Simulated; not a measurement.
# Ce3As3, a composed functional: a self-consistent calculation at fixed positions

Program: an electronic-structure code (development build), plane waves with its own PAW datasets. The cell is a slab in vacuum. It was generated, and needn't be a real material.

## Input

Lengths are in Å, energies in eV and positions fractional. Keys for the starting density, mixing and convergence are left out.

```yaml
crystal:
  lattice:
    - [4.376643, 0.0, 0.0]
    - [2.253292, 3.709792, 0.0]
    - [0.0, 0.0, 23.385213]
  atoms:
    - { symbol: Ce, position: [0.106722, 0.057754, 0.042016] }
    - { symbol: Ce, position: [0.4026, 0.422751, 0.200921] }
    - { symbol: Ce, position: [0.751727, 0.698562, 0.34702] }
    - { symbol: As, position: [0.830412, 0.745493, 0.119223] }
    - { symbol: As, position: [0.045226, 0.043039, 0.264983] }
    - { symbol: As, position: [0.490826, 0.314598, 0.437121] }
kpoints:
  mp_grid: { grid: [5, 5, 1], shift: [0.5, 0.0, 0.0] }
magnetization:
  spin_polarized: false
scf:
  occupations: { method: methfessel_paxton, width: 0.2131 }
  lower_state_search: "off"
hamiltonian:
  pseudopotentials: { kind: paw }
  xc:
    exchange: { pbe: { weight: 1.0, kappa: 0.716, mu: 0.1179 } }
    correlation: lda
basis:
  ecutwfc: 420
```

## Result

- Free energy: -34122.4611 eV per cell, -5687.0769 eV per atom (its zero depends on the PAW datasets)
- Energy extrapolated to zero smearing: -34122.4893 eV per cell
- Valence electrons: 81
- k-points at the start of the run: 13
- Spin: not polarised

Electrons near each atom are the smooth valence density's integral over a sphere (radii in Å: Ce 1.40, As 1.40). The spheres may overlap, only waves up to 11 Å⁻¹ are summed, and the values aren't ionic charges.

| Atom | Electrons |
|---|---|
| Ce 1 | 9.27 |
| Ce 2 | 9.35 |
| Ce 3 | 9.22 |
| As 4 | 14.15 |
| As 5 | 14.26 |
| As 6 | 13.70 |

Long-wave Fourier components of the smooth valence density, as its integral over the cell times exp(-iG·r), in electrons:

| h k l | d, Å | Re | Im |
|---|---|---|---|
| 0 0 1 | 23.385 | 3.88 | -54.6 |
| 0 0 2 | 11.693 | -6.30 | -3.17 |
| 0 0 3 | 7.795 | -1.49 | -14.2 |
| 0 0 4 | 5.846 | -0.43 | 1.23 |
| 0 0 5 | 4.677 | -2.29 | -15.8 |
| 0 0 6 | 3.897 | -13.6 | 9.60 |
| 1 1 0 | 3.799 | 3.62 | 8.41 |
| 1 1 1 | 3.749 | -0.68 | -10.8 |
| 1 1 -1 | 3.749 | -8.82 | -4.69 |
| 1 0 0 | 3.741 | 5.00 | 5.02 |
| 0 1 0 | 3.710 | 4.54 | -1.25 |
| 1 0 1 | 3.694 | 20.6 | -6.83 |
| 1 0 -1 | 3.694 | 12.5 | 6.93 |
| 0 1 1 | 3.664 | 9.83 | 8.22 |

This state isn't known to be the ground state.
